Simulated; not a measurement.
# Ho4, a composed functional: a self-consistent calculation at fixed positions

Program: an electronic-structure code (development build), plane waves with its own PAW datasets. The cell is strained, with displaced atoms. It was generated, and needn't be a real material.

## Input

Lengths are in Å, energies in eV and positions fractional. Keys for the starting density, mixing and convergence are left out.

```yaml
crystal:
  lattice:
    - [5.350555, 3.089426, 0.012062]
    - [-1.79176, 3.103701, -0.039331]
    - [1.819737, 3.048558, 5.649082]
  atoms:
    - { symbol: Ho, position: [0.005486, 0.37608, 0.23342] }
    - { symbol: Ho, position: [0.566653, 0.868077, 0.187021] }
    - { symbol: Ho, position: [0.424493, 0.063956, 0.755502] }
    - { symbol: Ho, position: [0.972257, 0.562505, 0.739468] }
kpoints:
  mp_grid: { grid: [4, 5, 3], shift: [0.5, 0.0, 0.0] }
magnetization:
  spin_polarized: false
scf:
  occupations: { method: fermi_dirac }
  lower_state_search: standard
hamiltonian:
  pseudopotentials: { kind: paw }
  xc: { exchange: r2scan, correlation: pbesol }
basis:
  ecutwfc: 500
```

## Result

- Free energy: -45355.8075 eV per cell, -11338.9519 eV per atom (its zero depends on the PAW datasets)
- Energy extrapolated to zero smearing: -45355.0913 eV per cell
- Valence electrons: 84
- k-points at the start of the run: 30
- Spin: not polarised

Electrons near each atom are the smooth valence density's integral over a sphere (radii in Å: Ho 1.40). The spheres may overlap, only waves up to 11 Å⁻¹ are summed, and the values aren't ionic charges.

| Atom | Electrons |
|---|---|
| Ho 1 | 18.92 |
| Ho 2 | 18.93 |
| Ho 3 | 18.91 |
| Ho 4 | 18.94 |

Long-wave Fourier components of the smooth valence density, as its integral over the cell times exp(-iG·r), in electrons:

| h k l | d, Å | Re | Im |
|---|---|---|---|
| 0 0 1 | 5.662 | 8.37 | 1.46 |
| 1 0 1 | 5.433 | 5.05 | 1.24 |
| 1 0 0 | 5.415 | 3.25 | 1.61 |
| 0 1 0 | 3.438 | -0.59 | 0.37 |
| 0 1 1 | 3.395 | 3.91 | 3.71 |
| 1 0 2 | 3.227 | -1.17 | 4.00 |
| 1 0 -1 | 3.215 | -13.6 | 2.59 |
| 1 1 1 | 3.100 | -21.7 | -8.68 |
| 1 -1 0 | 3.099 | -34.1 | 5.07 |
| 2 0 1 | 3.089 | -21.7 | -5.16 |
| 0 0 2 | 2.831 | -47.4 | -12.7 |
| 1 -1 1 | 2.743 | 34.7 | -0.70 |
| 1 1 0 | 2.739 | -45.9 | -11.8 |
| 2 0 2 | 2.716 | -44.2 | -16.7 |

This state isn't known to be the ground state.
